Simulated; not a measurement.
# Ti2Pr2Ge2, a composed functional +U: a self-consistent calculation at fixed positions

Program: an electronic-structure code (development build), plane waves with its own PAW datasets. The cell is disordered. It was generated, and needn't be a real material.

## Input

Lengths are in Å, energies in eV and positions fractional. Keys for the starting density, mixing and convergence are left out.

```yaml
crystal:
  lattice:
    - [6.058019, 1.018903, -0.07916]
    - [0.242874, 4.715663, -0.507087]
    - [-0.466945, 0.756266, 4.862644]
  atoms:
    - { symbol: Ti, position: [0.601171, 0.351709, 0.159154] }
    - { symbol: Ti, position: [0.254876, 0.570661, 0.506289] }
    - { symbol: Pr, position: [0.294564, 0.945276, 0.994223] }
    - { symbol: Pr, position: [0.685749, 0.806537, 0.558488] }
    - { symbol: Ge, position: [0.008133, 0.206003, 0.383349] }
    - { symbol: Ge, position: [0.035881, 0.519203, 0.950688] }
kpoints:
  mp_grid: { grid: [3, 4, 4], shift: [0.0, 0.5, 0.0] }
magnetization:
  spin_polarized: false
scf:
  occupations: { method: cold, width: 0.0721 }
hamiltonian:
  pseudopotentials: { kind: paw }
  xc: { exchange: r2scan, correlation: pbesol }
  hubbard:
    projectors: all-electron-ortho-atomic
    sites:
      - { species: Pr, l: f, u_eff: 3.09 }
      - { species: Ti, l: d, u_eff: 3.02 }
basis:
  ecutwfc: 500
```

## Result

- Free energy: -27539.6612 eV per cell, -4589.9435 eV per atom (its zero depends on the PAW datasets)
- Energy extrapolated to zero smearing: -27539.6617 eV per cell
- Valence electrons: 78
- k-points at the start of the run: 24
- Spin: not polarised

Electrons near each atom are the smooth valence density's integral over a sphere (radii in Å: Ti 1.40, Pr 1.40, Ge 1.40). The spheres may overlap, only waves up to 11 Å⁻¹ are summed, and the values aren't ionic charges.

| Atom | Electrons |
|---|---|
| Ti 1 | 10.72 |
| Ti 2 | 10.76 |
| Pr 3 | 10.60 |
| Pr 4 | 10.49 |
| Ge 5 | 13.20 |
| Ge 6 | 13.17 |

Eigenvalues of the Hubbard occupation matrices (for one spin):

- Ti 1 3d: 0.06 0.11 0.19 0.34 0.62
- Ti 2 3d: 0.08 0.11 0.19 0.36 0.58
- Pr 3 4f: 0.01 0.01 0.01 0.01 0.02 0.02 0.97
- Pr 4 4f: 0.00 0.01 0.01 0.01 0.01 0.03 0.98

Long-wave Fourier components of the smooth valence density, as its integral over the cell times exp(-iG·r), in electrons:

| h k l | d, Å | Re | Im |
|---|---|---|---|
| 1 0 0 | 5.973 | 9.34 | -8.10 |
| 0 0 1 | 4.918 | -1.34 | -8.55 |
| 0 1 0 | 4.628 | -11.4 | -2.22 |
| 1 1 0 | 4.126 | -2.89 | -5.07 |
| 1 0 -1 | 3.980 | -3.42 | -5.19 |
| 1 0 1 | 3.636 | 2.11 | -3.20 |
| 0 1 1 | 3.478 | -18.3 | -2.07 |
| 1 -1 0 | 3.320 | -9.02 | 9.40 |
| 0 1 -1 | 3.272 | 11.1 | -0.95 |
| 1 1 -1 | 3.175 | 1.37 | 11.8 |
| 1 1 1 | 3.147 | -9.97 | -13.0 |
| 2 0 0 | 2.986 | 4.91 | -12.7 |
| 1 -1 -1 | 2.882 | -13.6 | -19.7 |
| 2 1 0 | 2.807 | -9.56 | -8.62 |

This state isn't known to be the ground state.
